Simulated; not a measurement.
# Fe3Sn3, PBE: a self-consistent calculation at fixed positions

Program: an electronic-structure code (development build), plane waves with its own PAW datasets. The cell is strained, with displaced atoms. It was generated, and needn't be a real material.

## Input

Lengths are in Å, energies in eV and positions fractional. Keys for the starting density, mixing and convergence are left out.

```yaml
crystal:
  lattice:
    - [5.274959, -0.069305, 0.004014]
    - [-2.6975, 4.777601, 0.064279]
    - [0.003396, 0.064749, 4.491738]
  atoms:
    - { symbol: Fe, position: [0.462361, 0.948088, 0.025642] }
    - { symbol: Fe, position: [0.47771, 0.471896, 0.090003] }
    - { symbol: Fe, position: [0.966253, 0.504913, 0.958895] }
    - { symbol: Sn, position: [0.223506, 0.621232, 0.514955] }
    - { symbol: Sn, position: [0.690232, 0.3618, 0.542182] }
    - { symbol: Sn, position: [0.982134, 0.989188, 0.009073] }
kpoints:
  mp_grid: { grid: [4, 4, 4], shift: [0.5, 0.0, 0.0] }
magnetization:
  spin_polarized: false
scf:
  occupations: { method: fermi_dirac }
  lower_state_search: "off"
hamiltonian:
  pseudopotentials: { kind: paw }
  xc: pbe
basis:
  ecutwfc: 420
```

## Result

- Free energy: -31510.5380 eV per cell, -5251.7563 eV per atom (its zero depends on the PAW datasets)
- Energy extrapolated to zero smearing: -31510.3530 eV per cell
- Valence electrons: 90
- k-points at the start of the run: 32
- Spin: not polarised

Electrons near each atom are the smooth valence density's integral over a sphere (radii in Å: Fe 1.40, Sn 1.40). The spheres may overlap, only waves up to 11 Å⁻¹ are summed, and the values aren't ionic charges.

| Atom | Electrons |
|---|---|
| Fe 1 | 15.63 |
| Fe 2 | 15.68 |
| Fe 3 | 16.20 |
| Sn 4 | 12.60 |
| Sn 5 | 12.61 |
| Sn 6 | 12.30 |

Long-wave Fourier components of the smooth valence density, as the integral over the cell of the density times exp(-iG·r), in electrons:

| h k l | d, Å | Re | Im |
|---|---|---|---|
| 0 1 0 | 4.740 | -18.5 | 2.38 |
| 1 -1 0 | 4.660 | -16.4 | -5.16 |
| 1 0 0 | 4.559 | -5.04 | -1.64 |
| 0 0 1 | 4.490 | 28.0 | -2.84 |
| 0 1 1 | 3.307 | 10.8 | 2.26 |
| 1 -1 -1 | 3.253 | 4.41 | 10.3 |
| 1 0 1 | 3.224 | -3.12 | 10.1 |
| 0 1 -1 | 3.215 | 9.35 | 4.54 |
| 1 -1 1 | 3.214 | 8.75 | -9.30 |
| 1 0 -1 | 3.175 | 3.35 | -10.1 |
| 1 -2 0 | 2.742 | 12.3 | 12.0 |
| 1 1 0 | 2.680 | 8.72 | 0.68 |
| 2 -1 0 | 2.637 | 7.88 | 2.48 |
| 0 2 0 | 2.370 | 32.2 | 9.49 |

This state isn't known to be the ground state. Spin polarisation was switched off, and a magnetic state may lie much lower.
